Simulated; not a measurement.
# KAs4O6I, PBE: a self-consistent calculation at fixed positions

Program: an electronic-structure code (development build), plane waves with its own PAW datasets. The cell is a crystal's, with a point defect. It was generated, and needn't be a real material. It carries a charge of +2 e.

## Input

Lengths are in Å, energies in eV and positions fractional. Keys for the starting density, mixing and convergence are left out.

```yaml
crystal:
  lattice:
    - [5.45427, 0.017921, 0.023018]
    - [-2.711615, 4.683563, -0.033898]
    - [0.03921, -0.044039, 9.398753]
  atoms:
    - { symbol: K, position: [0.005115, 0.991956, 0.494093] }
    - { symbol: As, position: [0.329409, 0.671895, 0.209299] }
    - { symbol: As, position: [0.664108, 0.322718, 0.205088] }
    - { symbol: As, position: [0.33682, 0.683812, 0.788023] }
    - { symbol: As, position: [0.702274, 0.351131, 0.801921] }
    - { symbol: O, position: [0.518026, 0.003501, 0.319078] }
    - { symbol: O, position: [0.514322, 0.503535, 0.304253] }
    - { symbol: O, position: [0.001234, 0.499052, 0.319115] }
    - { symbol: O, position: [0.018714, 0.504766, 0.686423] }
    - { symbol: O, position: [0.499033, 0.499978, 0.678414] }
    - { symbol: O, position: [0.500477, 0.006361, 0.689368] }
    - { symbol: I, position: [0.99204, 0.996928, 0.998531] }
kpoints:
  mp_grid: { grid: [4, 4, 2], shift: [0.0, 0.0, 0.0] }
magnetization:
  spin_polarized: true
scf:
  occupations: { method: fermi_dirac, width: 0.0402 }
hamiltonian:
  pseudopotentials: { kind: paw }
  xc: pbe
total_charge: 2
basis:
  ecutwfc: 420
```

## Result

- Free energy: -31888.2715 eV per cell, -2657.3560 eV per atom (its zero depends on the PAW datasets)
- Energy extrapolated to zero smearing: -31888.2515 eV per cell
- Valence electrons: 120
- k-points at the start of the run: 20
- Spin: collinear
- Total spin moment of the cell: about 0.2 μB

Electrons near each atom are the smooth valence density's integral over a sphere (radii in Å: K 1.40, As 1.40, O 0.95, I 1.40). The spheres may overlap, only waves up to 11 Å⁻¹ are summed, and the values aren't ionic charges. The spin moments are the program's own, from other spheres that don't overlap.

| Atom | Electrons | Spin moment, μB |
|---|---|---|
| K 1 | 7.75 | 0.00 |
| As 2 | 14.45 | -0.01 |
| As 3 | 14.57 | 0.00 |
| As 4 | 14.79 | 0.01 |
| As 5 | 14.17 | 0.00 |
| O 6 | 5.63 | -0.02 |
| O 7 | 5.65 | -0.02 |
| O 8 | 5.59 | -0.02 |
| O 9 | 5.68 | 0.04 |
| O 10 | 5.50 | 0.10 |
| O 11 | 5.63 | 0.05 |
| I 12 | 14.84 | 0.02 |

Long-wave Fourier components of the smooth valence density, as the integral over the cell of the density times exp(-iG·r), in electrons:

| h k l | d, Å | Re | Im |
|---|---|---|---|
| 0 0 1 | 9.398 | 9.02 | -0.34 |
| 1 0 0 | 4.729 | -12.5 | 1.84 |
| 1 -1 0 | 4.702 | -17.9 | 0.50 |
| 0 0 2 | 4.699 | -42.9 | 1.09 |
| 0 1 0 | 4.692 | -13.8 | 1.66 |
| 1 0 1 | 4.229 | 4.75 | 4.08 |
| 1 -1 1 | 4.225 | 2.72 | -1.53 |
| 1 0 -1 | 4.220 | 4.02 | 0.14 |
| 0 1 -1 | 4.214 | 5.58 | -0.07 |
| 1 -1 -1 | 4.185 | 3.71 | 0.93 |
| 0 1 1 | 4.182 | 2.49 | -1.54 |
| 1 -1 2 | 3.344 | 43.3 | -2.85 |
| 1 0 2 | 3.338 | 36.5 | 2.81 |
| 0 1 -2 | 3.336 | 39.4 | -2.00 |

This state isn't known to be the ground state.
